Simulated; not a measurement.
# Cm2O2, a composed functional: a self-consistent calculation at fixed positions

Program: an electronic-structure code (development build), plane waves with its own PAW datasets. The cell is strained, with displaced atoms. It was generated, and needn't be a real material.

## Input

Lengths are in Å, energies in eV and positions fractional. Keys for the starting density, mixing and convergence are left out.

```yaml
crystal:
  lattice:
    - [-2.574226, 0.009796, 2.573777]
    - [2.679907, 0.032106, 2.679458]
    - [0.022311, 5.081442, 0.041902]
  atoms:
    - { symbol: Cm, position: [0.013583, 0.959387, 0.015525], spin: 7.0 }
    - { symbol: Cm, position: [0.534216, 0.558186, 0.542425], spin: -7.0 }
    - { symbol: O, position: [0.010185, 0.012428, 0.500617], spin: 0.0 }
    - { symbol: O, position: [0.522243, 0.459347, 0.998932], spin: 0.0 }
kpoints:
  mp_grid: { grid: [5, 5, 4], shift: [0, 0, 0] }
magnetization:
  spin_polarized: true
scf:
  occupations: { method: gaussian, width: 0.0636 }
hamiltonian:
  pseudopotentials: { kind: paw }
  xc:
    exchange: pbe
    correlation: pbe
    exx: { coeff: 0.241, omega: 0.225 }
basis:
  ecutwfc: 420
```

## Result

- Free energy: -33522.8336 eV per cell, -8380.7084 eV per atom (its zero depends on the PAW datasets)
- Energy extrapolated to zero smearing: -33522.8324 eV per cell
- Valence electrons: 48
- k-points at the start of the run: 51
- Spin: collinear
- Total spin moment of the cell: about 0.0 μB

Electrons near each atom are the smooth valence density's integral over a sphere (radii in Å: Cm 1.40, O 0.95). The spheres may overlap, only waves up to 11 Å⁻¹ are summed, and the values aren't ionic charges. The spin moments are the program's own, from other spheres that don't overlap.

| Atom | Electrons | Spin moment, μB |
|---|---|---|
| Cm 1 | 15.34 | 6.57 |
| Cm 2 | 15.38 | -6.43 |
| O 3 | 5.62 | 0.01 |
| O 4 | 5.62 | -0.01 |

Long-wave Fourier components of the smooth valence density, as the integral over the cell of the density times exp(-iG·r), in electrons:

| h k l | d, Å | Re | Im |
|---|---|---|---|
| 0 0 1 | 5.081 | 0.43 | 2.41 |
| 0 1 0 | 3.789 | 0.55 | 5.50 |
| 1 0 0 | 3.640 | 0.25 | 1.84 |
| 0 1 1 | 3.063 | 8.58 | -5.05 |
| 0 1 -1 | 3.013 | 9.74 | 1.59 |
| 1 0 1 | 2.967 | 8.77 | -5.20 |
| 1 0 -1 | 2.951 | 9.93 | 1.52 |
| 1 -1 0 | 2.625 | 23.8 | -3.03 |
| 1 1 0 | 2.625 | 23.1 | -3.23 |
| 0 0 2 | 2.540 | 22.5 | -5.50 |
| 1 1 1 | 2.347 | 2.38 | 6.80 |
| 1 -1 -1 | 2.340 | 0.10 | -6.04 |
| 1 -1 1 | 2.325 | -0.90 | -3.62 |
| 1 1 -1 | 2.317 | 0.11 | 4.93 |

This state isn't known to be the ground state. An open f shell has many self-consistent states, and a run often ends in a higher one.
